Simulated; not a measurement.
# CSnH4, r2SCAN: a self-consistent calculation at fixed positions

Program: an electronic-structure code (development build), plane waves with its own PAW datasets. The system is an isolated atom, molecule or cluster in a periodic box.

## Input

Lengths are in Å, energies in eV and positions fractional. Keys for the starting density, mixing and convergence are left out.

```yaml
crystal:
  lattice:
    - [11.411977, 0.0, 0.0]
    - [0.0, 11.316692, 0.0]
    - [0.0, 0.0, 12.778772]
  atoms:
    - { symbol: C, position: [0.468339435, 0.44476504, 0.420297496] }
    - { symbol: Sn, position: [0.500995018, 0.509138262, 0.55248571] }
    - { symbol: H, position: [0.38800301, 0.391269951, 0.407142733] }
    - { symbol: H, position: [0.504654844, 0.481417946, 0.34650291] }
    - { symbol: H, position: [0.421138134, 0.452584947, 0.65349709] }
    - { symbol: H, position: [0.61199699, 0.608730049, 0.55676449] }
kpoints:
  mp_grid: { grid: [1, 1, 1], shift: [0.0, 0.0, 0.0] }
magnetization:
  spin_polarized: false
scf:
  occupations: { method: gaussian, width: 0.0171 }
  lower_state_search: "off"
hamiltonian:
  pseudopotentials: { kind: paw }
  xc: r2scan
basis:
  ecutwfc: 500
```

## Result

- Free energy: -6350.7167 eV per cell, -1058.4528 eV per atom (its zero depends on the PAW datasets)
- Energy extrapolated to zero smearing: -6350.7167 eV per cell
- Valence electrons: 22
- k-points at the start of the run: 1
- Spin: not polarised

Electrons near each atom are the smooth valence density's integral over a sphere (radii in Å: C 1.06, Sn 1.40, H 0.66). The spheres may overlap, only waves up to 11 Å⁻¹ are summed, and the values aren't ionic charges.

| Atom | Electrons |
|---|---|
| C 1 | 4.20 |
| Sn 2 | 12.72 |
| H 3 | 0.84 |
| H 4 | 0.84 |
| H 5 | 0.65 |
| H 6 | 0.65 |

Long-wave Fourier components of the smooth valence density, as its integral over the cell times exp(-iG·r), in electrons:

| h k l | d, Å | Re | Im |
|---|---|---|---|
| 0 0 1 | 12.779 | -19.0 | 2.20 |
| 1 0 0 | 11.412 | -20.4 | -1.12 |
| 0 1 0 | 11.317 | -20.3 | -1.00 |
| 1 0 1 | 8.512 | 17.2 | -1.34 |
| 1 0 -1 | 8.512 | 18.3 | 2.83 |
| 0 1 1 | 8.472 | 16.3 | -1.60 |
| 0 1 -1 | 8.472 | 18.9 | 2.84 |
| 1 1 0 | 8.036 | 17.9 | 1.98 |
| 1 -1 0 | 8.036 | 20.1 | 0.12 |
| 1 1 1 | 6.802 | -14.0 | 0.84 |
| 1 1 -1 | 6.802 | -17.1 | -3.44 |
| 1 -1 1 | 6.802 | -18.1 | 1.96 |
| 1 -1 -1 | 6.802 | -16.7 | -2.19 |
| 0 0 2 | 6.389 | 12.0 | -4.01 |

This state isn't known to be the ground state.
